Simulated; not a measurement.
# NiAgO2, PBEsol +U with spin-orbit coupling: a self-consistent calculation at fixed positions

Program: an electronic-structure code (development build), plane waves with its own PAW datasets. The cell is strained, with displaced atoms. It was generated, and needn't be a real material.

## Input

Lengths are in Å, energies in eV and positions fractional. Keys for the starting density, mixing and convergence are left out.

```yaml
crystal:
  lattice:
    - [2.958446, -0.067142, -0.000376]
    - [-1.537369, 2.636484, -0.103114]
    - [0.037981, -1.983796, 6.267969]
  atoms:
    - { symbol: Ni, position: [0.514118, 0.997582, 0.497634], spin: 2, spin_axis: [0.99974, -0.02269, -0.00013] }
    - { symbol: Ag, position: [0.998118, 0.009416, 0.000597] }
    - { symbol: O, position: [0.120203, 0.227196, 0.346105] }
    - { symbol: O, position: [0.877659, 0.769593, 0.657573] }
kpoints:
  mp_grid: { grid: [7, 7, 3], shift: [0.0, 0.0, 0.5] }
magnetization:
  noncollinear: true
  spin_orbit: true
scf:
  occupations: { method: fermi_dirac }
hamiltonian:
  pseudopotentials: { kind: paw_fr }
  xc: pbesol
  hubbard:
    projectors: all-electron-ortho-atomic
    sites: [{ species: Ni, l: d, u_eff: 4.25 }]
basis:
  ecutwfc: 420
```

## Result

- Free energy: -14447.0063 eV per cell, -3611.7516 eV per atom (its zero depends on the PAW datasets)
- Energy extrapolated to zero smearing: -14446.9822 eV per cell
- Valence electrons: 49
- k-points at the start of the run: 147
- Spin: spinor wavefunctions
- Total spin moment of the cell: about (1.0, 0.0, 0.0) μB

Electrons near each atom are the smooth valence density's integral over a sphere (radii in Å: Ni 1.38, Ag 1.40, O 0.95). The spheres may overlap, only waves up to 11 Å⁻¹ are summed, and the values aren't ionic charges. The spin moments are the program's own, under a smooth weight round each atom that overlaps its neighbours', so an atom can show some of a neighbour's spin and they needn't add up to the total.

| Atom | Electrons | Spin moment (x, y, z), μB |
|---|---|---|
| Ni 1 | 18.25 | 1.10, -0.03, 0.00 |
| Ag 2 | 18.04 | -0.04, 0.00, 0.00 |
| O 3 | 5.61 | 0.07, 0.00, 0.00 |
| O 4 | 5.59 | 0.04, 0.00, 0.00 |

Eigenvalues of the Hubbard occupation matrices (spin and orbital together):

- Ni 1 3d: 0.26 0.31 0.79 0.93 0.99 0.99 0.99 0.99 0.99 0.99

Long-wave Fourier components of the smooth valence density, as its integral over the cell times exp(-iG·r), in electrons:

| h k l | d, Å | Re | Im |
|---|---|---|---|
| 0 0 1 | 6.184 | -5.81 | -0.23 |
| 0 0 2 | 3.092 | 23.1 | 0.38 |
| 0 1 -1 | 2.598 | 4.59 | -0.49 |
| 1 -1 0 | 2.581 | 4.84 | 2.06 |
| 1 -1 1 | 2.546 | 23.9 | -0.37 |
| 1 0 0 | 2.484 | 4.08 | 1.23 |
| 1 0 -1 | 2.458 | 23.9 | -1.05 |
| 0 1 0 | 2.449 | 23.6 | -0.43 |
| 0 1 -2 | 2.345 | 14.9 | -0.92 |
| 1 -1 -1 | 2.245 | 14.4 | -0.69 |
| 1 -1 2 | 2.179 | -7.54 | 1.57 |
| 1 0 1 | 2.177 | 14.0 | -0.72 |
| 1 0 -2 | 2.126 | -7.64 | 1.30 |
| 0 0 3 | 2.062 | 4.19 | -0.79 |

This state isn't known to be the ground state.
